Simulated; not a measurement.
# Mg2S6P2, Hartree-Fock: a self-consistent calculation at fixed positions

Program: an electronic-structure code (development build), plane waves with its own PAW datasets. The cell is a known structure type with other elements put in, then strained and with its atoms displaced. It was generated, and needn't be a real material.

## Input

Lengths are in Å, energies in eV and positions fractional. Keys for the starting density, mixing and convergence are left out.

```yaml
crystal:
  lattice:
    - [6.336254, 0.138517, 0.023702]
    - [-3.048168, 5.200214, -0.087434]
    - [-0.055059, -3.604715, 6.656669]
  atoms:
    - { symbol: Mg, position: [0.163911, 0.334639, 0.508371] }
    - { symbol: Mg, position: [0.823678, 0.649908, 0.483007] }
    - { symbol: S, position: [0.410102, 0.203203, 0.271847] }
    - { symbol: S, position: [0.083401, 0.510157, 0.264268] }
    - { symbol: S, position: [0.739961, 0.825205, 0.24774] }
    - { symbol: S, position: [0.590756, 0.842518, 0.748362] }
    - { symbol: S, position: [0.92646, 0.516082, 0.749652] }
    - { symbol: S, position: [0.262097, 0.149167, 0.741666] }
    - { symbol: P, position: [0.447605, 0.904693, 0.337323] }
    - { symbol: P, position: [0.549048, 0.113481, 0.676119] }
kpoints:
  mp_grid: { grid: [2, 2, 2], shift: [0, 0, 0] }
magnetization:
  spin_polarized: false
scf:
  occupations: { method: fermi_dirac, width: 0.0627 }
hamiltonian:
  pseudopotentials: { kind: paw }
  xc: hf
basis:
  ecutwfc: 420
```

## Result

The hybrid ran on the mesh above. Its free energy and density were then corrected to a 4×4×3 mesh, by adding the change that a PBE run showed between the two meshes.

- Free energy: -10647.7912 eV per cell, -1064.7791 eV per atom (its zero depends on the PAW datasets)
- Valence electrons: 66
- k-points at the start of the run: 8
- Spin: not polarised

Electrons near each atom are the smooth valence density's integral over a sphere (radii in Å: Mg 1.40, S 1.32, P 1.39). The spheres may overlap, only waves up to 11 Å⁻¹ are summed, and the values aren't ionic charges.

| Atom | Electrons |
|---|---|
| Mg 1 | 8.89 |
| Mg 2 | 8.96 |
| S 3 | 5.42 |
| S 4 | 5.39 |
| S 5 | 5.36 |
| S 6 | 5.49 |
| S 7 | 5.32 |
| S 8 | 5.58 |
| P 9 | 4.88 |
| P 10 | 5.24 |

Long-wave Fourier components of the smooth valence density, as the integral over the cell of the density times exp(-iG·r), in electrons:

| h k l | d, Å | Re | Im |
|---|---|---|---|
| 0 0 1 | 6.604 | -22.9 | -0.21 |
| 1 0 0 | 5.322 | 1.56 | 0.03 |
| 0 1 -1 | 5.124 | 2.85 | -0.80 |
| 1 -1 0 | 5.112 | 2.38 | -1.37 |
| 1 0 -1 | 4.848 | -4.19 | 0.87 |
| 1 -1 1 | 4.731 | -3.42 | -0.95 |
| 0 1 0 | 4.595 | -4.74 | -0.17 |
| 1 0 1 | 3.678 | -5.11 | 0.18 |
| 0 1 -2 | 3.660 | -5.98 | 0.12 |
| 1 -1 -1 | 3.587 | -5.64 | 1.95 |
| 0 0 2 | 3.302 | -5.09 | 1.83 |
| 1 0 -2 | 3.234 | 9.32 | 0.09 |
| 1 -1 2 | 3.212 | 9.45 | 0.35 |
| 2 -1 0 | 3.166 | 7.44 | 0.53 |

This state isn't known to be the ground state.
